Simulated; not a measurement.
# Br4Os, a composed functional: a self-consistent calculation at fixed positions

Program: an electronic-structure code (development build), plane waves with its own PAW datasets. The cell is a known structure type with other elements put in, at an estimated volume. It was generated, and needn't be a real material.

## Input

Lengths are in Å, energies in eV and positions fractional. Keys for the starting density, mixing and convergence are left out.

```yaml
crystal:
  lattice:
    - [4.1344, 4.341407, 0.0]
    - [4.1344, -4.341407, 0.0]
    - [0.0, 0.0, -3.712565]
  atoms:
    - { symbol: Br, position: [0.1894, 0.8106, 0.5] }
    - { symbol: Br, position: [0.8106, 0.1894, 0.5] }
    - { symbol: Os, position: [0.0, 0.0, 0.0] }
    - { symbol: Br, position: [0.2852, 0.2852, 0.0] }
    - { symbol: Br, position: [0.7148, 0.7148, 0.0] }
kpoints:
  mp_grid: { grid: [3, 3, 5], shift: [0.5, 0.5, 0.0] }
magnetization:
  spin_polarized: false
scf:
  occupations: { method: gaussian, width: 0.1116 }
  lower_state_search: "off"
hamiltonian:
  pseudopotentials: { kind: paw }
  xc: { exchange: r2scan, correlation: pbesol }
basis:
  ecutwfc: 500
```

## Result

- Free energy: -22607.7386 eV per cell, -4521.5477 eV per atom (its zero depends on the PAW datasets)
- Energy extrapolated to zero smearing: -22607.7218 eV per cell
- Valence electrons: 44
- k-points at the start of the run: 12
- Spin: not polarised

Electrons near each atom are the smooth valence density's integral over a sphere (radii in Å: Br 1.40, Os 1.40). The spheres may overlap, only waves up to 11 Å⁻¹ are summed, and the values aren't ionic charges.

| Atom | Electrons |
|---|---|
| Br 1 | 6.22 |
| Br 2 | 6.22 |
| Os 3 | 14.95 |
| Br 4 | 6.18 |
| Br 5 | 6.18 |

Long-wave Fourier components of the smooth valence density, as its integral over the cell times exp(-iG·r), in electrons:

| h k l | d, Å | Re | Im |
|---|---|---|---|
| 0 1 0 | 5.988 | 15.2 | 0.00 |
| 1 0 0 | 5.988 | 15.2 | 0.00 |
| 1 -1 0 | 4.341 | 14.4 | 0.00 |
| 1 1 0 | 4.134 | 12.1 | 0.00 |
| 0 0 1 | 3.713 | 10.7 | 0.00 |
| 0 1 1 | 3.155 | 5.84 | 0.00 |
| 0 1 -1 | 3.155 | 5.84 | 0.00 |
| 1 0 1 | 3.155 | 5.84 | 0.00 |
| 1 0 -1 | 3.155 | 5.84 | 0.00 |
| 0 2 0 | 2.994 | -0.11 | 0.00 |
| 2 0 0 | 2.994 | -0.11 | 0.00 |
| 1 -1 1 | 2.822 | 17.1 | 0.00 |
| 1 -1 -1 | 2.822 | 17.1 | 0.00 |
| 1 1 1 | 2.762 | -0.92 | 0.00 |

This state isn't known to be the ground state.
